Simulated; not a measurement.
# Hf2Pd5, PBE: a self-consistent calculation at fixed positions

Program: an electronic-structure code (development build), plane waves with its own PAW datasets. The cell is a crystal's, with a point defect. It was generated, and needn't be a real material.

## Input

Lengths are in Å, energies in eV and positions fractional. Keys for the starting density, mixing and convergence are left out.

```yaml
crystal:
  lattice:
    - [-2.038416, 6.082381, 3.915113]
    - [4.009485, -0.008687, -0.020323]
    - [2.021043, 1.988822, -3.866608]
  atoms:
    - { symbol: Hf, position: [0.977503, 0.016875, 0.960275] }
    - { symbol: Hf, position: [0.518773, 0.033002, 0.459517] }
    - { symbol: Pd, position: [0.364772, 0.293451, 0.786792] }
    - { symbol: Pd, position: [0.864093, 0.228889, 0.36754] }
    - { symbol: Pd, position: [0.110829, 0.734655, 0.595302] }
    - { symbol: Pd, position: [0.62394, 0.753004, 0.111273] }
    - { symbol: Pd, position: [0.7288, 0.51171, 0.783669] }
kpoints:
  mp_grid: { grid: [3, 5, 4], shift: [0.0, 0.0, 0.0] }
magnetization:
  spin_polarized: false
scf:
  occupations: { method: fermi_dirac }
  lower_state_search: "off"
hamiltonian:
  pseudopotentials: { kind: paw }
  xc: pbe
basis:
  ecutwfc: 420
```

## Result

- Free energy: -66310.4084 eV per cell, -9472.9155 eV per atom (its zero depends on the PAW datasets)
- Energy extrapolated to zero smearing: -66310.3570 eV per cell
- Valence electrons: 142
- k-points at the start of the run: 31
- Spin: not polarised

Electrons near each atom are the smooth valence density's integral over a sphere (radii in Å: Hf 1.40, Pd 1.40). The spheres may overlap, only waves up to 11 Å⁻¹ are summed, and the values aren't ionic charges.

| Atom | Electrons |
|---|---|
| Hf 1 | 24.02 |
| Hf 2 | 24.04 |
| Pd 3 | 17.35 |
| Pd 4 | 17.59 |
| Pd 5 | 17.35 |
| Pd 6 | 17.60 |
| Pd 7 | 17.66 |

Long-wave Fourier components of the smooth valence density, as its integral over the cell times exp(-iG·r), in electrons:

| h k l | d, Å | Re | Im |
|---|---|---|---|
| 1 0 0 | 7.192 | -1.40 | 23.6 |
| 0 0 1 | 4.322 | -4.29 | 16.3 |
| 1 0 -1 | 3.868 | -1.94 | 3.81 |
| 2 0 0 | 3.596 | 23.4 | -2.60 |
| 1 -1 -1 | 3.575 | 25.1 | -8.42 |
| 1 0 1 | 3.560 | 27.9 | 12.9 |
| 0 1 0 | 3.545 | 21.8 | -4.41 |
| 0 1 1 | 3.495 | -0.86 | -11.0 |
| 1 -1 0 | 3.492 | 4.97 | -5.19 |
| 2 -1 -1 | 2.971 | 7.97 | -2.15 |
| 1 1 0 | 2.938 | 3.13 | -0.49 |
| 2 0 -1 | 2.901 | -0.35 | 13.4 |
| 2 -1 0 | 2.850 | -0.80 | 3.95 |
| 1 1 1 | 2.838 | 1.16 | -9.53 |

This state isn't known to be the ground state.
